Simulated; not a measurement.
# Pb2F2Cl2, PBE: a self-consistent calculation at fixed positions

Program: an electronic-structure code (development build), plane waves with its own PAW datasets. The cell is strained, with displaced atoms. It was generated, and needn't be a real material.

## Input

Lengths are in Å, energies in eV and positions fractional. Keys for the starting density, mixing and convergence are left out.

```yaml
crystal:
  lattice:
    - [4.168001, -0.009766, 0.033302]
    - [-0.009766, 4.173555, 0.004048]
    - [0.058608, 0.007124, 7.306497]
  atoms:
    - { symbol: Pb, position: [0.210221, 0.281185, 0.171353] }
    - { symbol: Pb, position: [0.728312, 0.727537, 0.808059] }
    - { symbol: F, position: [0.736098, 0.258383, 0.999935] }
    - { symbol: F, position: [0.312527, 0.725117, 0.024943] }
    - { symbol: Cl, position: [0.219129, 0.271348, 0.628801] }
    - { symbol: Cl, position: [0.743243, 0.747079, 0.377626] }
kpoints:
  mp_grid: { grid: [4, 4, 3], shift: [0.5, 0.5, 0.0] }
magnetization:
  spin_polarized: false
scf:
  occupations: { method: fermi_dirac }
  lower_state_search: "off"
hamiltonian:
  pseudopotentials: { kind: paw }
  xc: pbe
basis:
  ecutwfc: 420
```

## Result

- Free energy: -27592.9424 eV per cell, -4598.8237 eV per atom (its zero depends on the PAW datasets)
- Energy extrapolated to zero smearing: -27592.9424 eV per cell
- Valence electrons: 56
- k-points at the start of the run: 24
- Spin: not polarised

Electrons near each atom are the smooth valence density's integral over a sphere (radii in Å: Pb 1.40, F 0.96, Cl 1.28). The spheres may overlap, only waves up to 11 Å⁻¹ are summed, and the values aren't ionic charges.

| Atom | Electrons |
|---|---|
| Pb 1 | 11.82 |
| Pb 2 | 11.75 |
| F 3 | 6.70 |
| F 4 | 6.73 |
| Cl 5 | 6.16 |
| Cl 6 | 6.17 |

Long-wave Fourier components of the smooth valence density, as its integral over the cell times exp(-iG·r), in electrons:

| h k l | d, Å | Re | Im |
|---|---|---|---|
| 0 0 1 | 7.306 | 14.5 | -0.27 |
| 0 1 0 | 4.173 | -5.24 | 0.07 |
| 1 0 0 | 4.168 | -1.09 | 0.77 |
| 0 0 2 | 3.653 | 0.08 | -3.29 |
| 1 0 1 | 3.645 | -12.9 | -2.51 |
| 0 1 1 | 3.627 | -10.4 | -1.20 |
| 0 1 -1 | 3.621 | 6.46 | -1.40 |
| 1 0 -1 | 3.595 | 7.52 | 1.25 |
| 1 -1 0 | 2.956 | 10.6 | 6.38 |
| 1 1 0 | 2.942 | -10.4 | -3.89 |
| 1 0 2 | 2.769 | -20.4 | -2.63 |
| 0 1 2 | 2.752 | -14.2 | -0.31 |
| 1 -1 1 | 2.750 | -6.08 | 4.22 |
| 0 1 -2 | 2.746 | 14.9 | -2.42 |

This state isn't known to be the ground state.
